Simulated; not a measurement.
# Zr2Si4, r2SCAN: a self-consistent calculation at fixed positions

Program: an electronic-structure code (development build), plane waves with its own PAW datasets. The cell matches entry 1010265 of the Crystallography Open Database, at 0.987 times its volume per atom.

## Input

Lengths are in Å, energies in eV and positions fractional. Keys for the starting density, mixing and convergence are left out.

```yaml
crystal:
  lattice:
    - [1.85178474, 7.27273524, 0.0]
    - [1.85178474, -7.27273524, 0.0]
    - [0.0, 0.0, -3.65379032]
  atoms:
    - { symbol: Zr, position: [0.106, 0.894, 0.75] }
    - { symbol: Zr, position: [0.894, 0.106, 0.25] }
    - { symbol: Si, position: [0.75, 0.25, 0.75] }
    - { symbol: Si, position: [0.25, 0.75, 0.25] }
    - { symbol: Si, position: [0.355, 0.645, 0.75] }
    - { symbol: Si, position: [0.645, 0.355, 0.25] }
kpoints:
  mp_grid: { grid: [5, 5, 5], shift: [0.5, 0.5, 0.0] }
magnetization:
  spin_polarized: false
scf:
  occupations: { method: fermi_dirac }
  lower_state_search: "off"
hamiltonian:
  pseudopotentials: { kind: paw }
  xc: r2scan
basis:
  ecutwfc: 500
```

## Result

- Free energy: -10945.2913 eV per cell, -1824.2152 eV per atom (its zero depends on the PAW datasets)
- Energy extrapolated to zero smearing: -10945.2316 eV per cell
- Valence electrons: 40
- k-points at the start of the run: 27
- Spin: not polarised

Electrons near each atom are the smooth valence density's integral over a sphere (radii in Å: Zr 1.40, Si 1.40). The spheres may overlap, only waves up to 11 Å⁻¹ are summed, and the values aren't ionic charges.

| Atom | Electrons |
|---|---|
| Zr 1 | 10.26 |
| Zr 2 | 10.26 |
| Si 3 | 4.11 |
| Si 4 | 4.11 |
| Si 5 | 3.97 |
| Si 6 | 3.97 |

Long-wave Fourier components of the smooth valence density, as its integral over the cell times exp(-iG·r), in electrons:

| h k l | d, Å | Re | Im |
|---|---|---|---|
| 1 -1 0 | 7.273 | -3.14 | 0.00 |
| 2 -2 0 | 3.636 | -12.7 | 0.00 |
| 0 1 0 | 3.589 | 9.14 | 0.00 |
| 1 0 0 | 3.589 | 9.14 | 0.00 |
| 1 -1 1 | 3.265 | 10.0 | 0.00 |
| 1 -1 -1 | 3.265 | -10.0 | 0.00 |
| 1 -2 0 | 2.943 | -3.12 | 0.00 |
| 2 -1 0 | 2.943 | -3.12 | 0.00 |
| 2 -2 1 | 2.577 | 4.80 | 0.00 |
| 2 -2 -1 | 2.577 | -4.80 | 0.00 |
| 0 1 1 | 2.560 | -5.68 | 0.00 |
| 0 1 -1 | 2.560 | 5.68 | 0.00 |
| 1 0 1 | 2.560 | 5.68 | 0.00 |
| 1 0 -1 | 2.560 | -5.68 | 0.00 |

This state isn't known to be the ground state.
